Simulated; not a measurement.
# AlO3La, PBE: a self-consistent calculation at fixed positions

Program: an electronic-structure code (development build), plane waves with its own PAW datasets. The cell is a known structure type with other elements put in, at an estimated volume. It was generated, and needn't be a real material.

## Input

Lengths are in Å, energies in eV and positions fractional. Keys for the starting density, mixing and convergence are left out.

```yaml
crystal:
  lattice:
    - [3.934975, 0.0, 0.0]
    - [0.0, 3.934975, 0.0]
    - [0.0, 0.0, 3.934975]
  atoms:
    - { symbol: Al, position: [0.5, 0.5, 0.5] }
    - { symbol: O, position: [0.5, 0.5, 0.0] }
    - { symbol: O, position: [0.0, 0.5, 0.5] }
    - { symbol: O, position: [0.5, 0.0, 0.5] }
    - { symbol: La, position: [0.0, 0.0, 0.0] }
kpoints:
  mp_grid: { grid: [5, 5, 5], shift: [0.5, 0.5, 0.5] }
magnetization:
  spin_polarized: false
scf:
  occupations: { method: gaussian, width: 0.0121 }
  lower_state_search: "off"
hamiltonian:
  pseudopotentials: { kind: paw }
  xc: pbe
basis:
  ecutwfc: 420
```

## Result

- Free energy: -8498.5494 eV per cell, -1699.7099 eV per atom (its zero depends on the PAW datasets)
- Energy extrapolated to zero smearing: -8498.5494 eV per cell
- Valence electrons: 32
- k-points at the start of the run: 10
- Spin: not polarised

Electrons near each atom are the smooth valence density's integral over a sphere (radii in Å: Al 1.40, O 0.95, La 1.40). The spheres may overlap, only waves up to 11 Å⁻¹ are summed, and the values aren't ionic charges.

| Atom | Electrons |
|---|---|
| Al 1 | 3.27 |
| O 2 | 5.72 |
| O 3 | 5.72 |
| O 4 | 5.72 |
| La 5 | 8.07 |

Long-wave Fourier components of the smooth valence density, as its integral over the cell times exp(-iG·r), in electrons:

| h k l | d, Å | Re | Im |
|---|---|---|---|
| 0 0 1 | 3.935 | -0.42 | 0.00 |
| 0 1 0 | 3.935 | -0.42 | 0.00 |
| 1 0 0 | 3.935 | -0.42 | 0.00 |
| 0 1 1 | 2.782 | -0.54 | 0.00 |
| 0 1 -1 | 2.782 | -0.54 | 0.00 |
| 1 0 1 | 2.782 | -0.54 | 0.00 |
| 1 0 -1 | 2.782 | -0.54 | 0.00 |
| 1 1 0 | 2.782 | -0.54 | 0.00 |
| 1 -1 0 | 2.782 | -0.54 | 0.00 |
| 1 1 1 | 2.272 | 12.9 | 0.00 |
| 1 1 -1 | 2.272 | 12.9 | 0.00 |
| 1 -1 1 | 2.272 | 12.9 | 0.00 |
| 1 -1 -1 | 2.272 | 12.9 | 0.00 |
| 0 0 2 | 1.968 | 10.1 | 0.00 |

This state isn't known to be the ground state.
